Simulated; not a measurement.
# Br2, r2SCAN: a self-consistent calculation at fixed positions

Program: an electronic-structure code (development build), plane waves with its own PAW datasets. The cell is a known structure type with other elements put in, then strained and with its atoms displaced. It was generated, and needn't be a real material.

## Input

Lengths are in Å, energies in eV and positions fractional. Keys for the starting density, mixing and convergence are left out.

```yaml
crystal:
  lattice:
    - [2.049655, 3.554248, -0.000803]
    - [-2.015312, 3.534421, -0.06718]
    - [0.107775, -0.06373, 6.68064]
  atoms:
    - { symbol: Br, position: [0.396783, 0.191694, 0.234054] }
    - { symbol: Br, position: [0.580031, 0.609113, 0.704674] }
kpoints:
  mp_grid: { grid: [5, 5, 3], shift: [0.0, 0.0, 0.0] }
magnetization:
  spin_polarized: false
scf:
  occupations: { method: fermi_dirac }
  lower_state_search: "off"
hamiltonian:
  pseudopotentials: { kind: paw }
  xc: r2scan
basis:
  ecutwfc: 500
```

## Result

- Free energy: -5583.5109 eV per cell, -2791.7555 eV per atom (its zero depends on the PAW datasets)
- Energy extrapolated to zero smearing: -5583.3779 eV per cell
- Valence electrons: 14
- k-points at the start of the run: 38
- Spin: not polarised

Electrons near each atom are the smooth valence density's integral over a sphere (radii in Å: Br 1.40). The spheres may overlap, only waves up to 11 Å⁻¹ are summed, and the values aren't ionic charges.

| Atom | Electrons |
|---|---|
| Br 1 | 5.68 |
| Br 2 | 5.68 |

Long-wave Fourier components of the smooth valence density, as its integral over the cell times exp(-iG·r), in electrons:

| h k l | d, Å | Re | Im |
|---|---|---|---|
| 0 0 1 | 6.677 | -1.05 | -0.20 |
| 1 1 0 | 3.544 | -1.70 | -1.43 |
| 1 0 0 | 3.541 | -5.96 | -0.43 |
| 0 1 0 | 3.510 | -1.46 | -1.06 |
| 0 0 2 | 3.338 | -6.01 | -2.44 |
| 0 1 -1 | 3.156 | 5.39 | 2.49 |
| 1 1 -1 | 3.156 | -4.81 | -2.67 |
| 1 0 1 | 3.153 | -2.68 | -0.73 |
| 1 1 1 | 3.105 | 3.60 | 4.45 |
| 1 0 -1 | 3.104 | 3.57 | -0.43 |
| 0 1 1 | 3.059 | -3.66 | -3.91 |
| 0 1 -2 | 2.466 | 0.26 | 0.06 |
| 1 1 -2 | 2.454 | 1.57 | 0.51 |
| 1 0 2 | 2.452 | 2.85 | 1.40 |

This state isn't known to be the ground state.
